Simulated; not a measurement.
# Si3As4Li4, a composed functional: a self-consistent calculation at fixed positions

Program: an electronic-structure code (development build), plane waves with its own PAW datasets. The cell is disordered. It was generated, and needn't be a real material.

## Input

Lengths are in Å, energies in eV and positions fractional. Keys for the starting density, mixing and convergence are left out.

```yaml
crystal:
  lattice:
    - [5.5711, 0.027462, -0.212544]
    - [-0.399689, 6.254594, -0.713218]
    - [-0.385245, -0.189941, 6.217057]
  atoms:
    - { symbol: Si, position: [0.03396, 0.634494, 0.651668] }
    - { symbol: Si, position: [0.622036, 0.120335, 0.214629] }
    - { symbol: Si, position: [0.43959, 0.835199, 0.429729] }
    - { symbol: As, position: [0.736221, 0.541488, 0.296716] }
    - { symbol: As, position: [0.854549, 0.040555, 0.858162] }
    - { symbol: As, position: [0.456155, 0.788231, 0.849951] }
    - { symbol: As, position: [0.722398, 0.444291, 0.866192] }
    - { symbol: Li, position: [0.380152, 0.381522, 0.512266] }
    - { symbol: Li, position: [0.025983, 0.04152, 0.461679] }
    - { symbol: Li, position: [0.073643, 0.746766, 0.089837] }
    - { symbol: Li, position: [0.23472, 0.317802, 0.058223] }
kpoints:
  mp_grid: { grid: [3, 3, 3], shift: [0.0, 0.0, 0.5] }
magnetization:
  spin_polarized: false
scf:
  occupations: { method: methfessel_paxton, width: 0.1191 }
  lower_state_search: "off"
hamiltonian:
  pseudopotentials: { kind: paw }
  xc: { exchange: b88, correlation: pbe }
basis:
  ecutwfc: 420
```

## Result

- Free energy: -22202.0696 eV per cell, -2018.3700 eV per atom (its zero depends on the PAW datasets)
- Energy extrapolated to zero smearing: -22202.0698 eV per cell
- Valence electrons: 84
- k-points at the start of the run: 14
- Spin: not polarised

Electrons near each atom are the smooth valence density's integral over a sphere (radii in Å: Si 1.40, As 1.40, Li 1.40). The spheres may overlap, only waves up to 11 Å⁻¹ are summed, and the values aren't ionic charges.

| Atom | Electrons |
|---|---|
| Si 1 | 3.09 |
| Si 2 | 3.07 |
| Si 3 | 3.02 |
| As 4 | 13.97 |
| As 5 | 13.95 |
| As 6 | 13.95 |
| As 7 | 13.97 |
| Li 8 | 2.64 |
| Li 9 | 2.57 |
| Li 10 | 2.71 |
| Li 11 | 2.49 |

Long-wave Fourier components of the smooth valence density, as its integral over the cell times exp(-iG·r), in electrons:

| h k l | d, Å | Re | Im |
|---|---|---|---|
| 0 1 0 | 6.232 | -8.14 | 9.16 |
| 0 0 1 | 6.135 | 17.2 | 14.1 |
| 1 0 0 | 5.534 | -6.78 | 27.5 |
| 0 1 -1 | 4.729 | 6.71 | -10.6 |
| 1 0 -1 | 4.351 | 0.27 | 10.7 |
| 1 -1 0 | 4.287 | 0.43 | -2.27 |
| 0 1 1 | 4.085 | 1.31 | 11.1 |
| 1 1 0 | 4.003 | 13.3 | -20.6 |
| 1 0 1 | 3.904 | -3.64 | 6.15 |
| 1 1 -1 | 3.652 | 6.85 | -16.3 |
| 1 -1 1 | 3.541 | -21.3 | 1.12 |
| 1 -1 -1 | 3.488 | 12.5 | 12.0 |
| 1 1 1 | 3.116 | 7.84 | 8.01 |
| 0 2 0 | 3.116 | 14.8 | 2.12 |

This state isn't known to be the ground state.
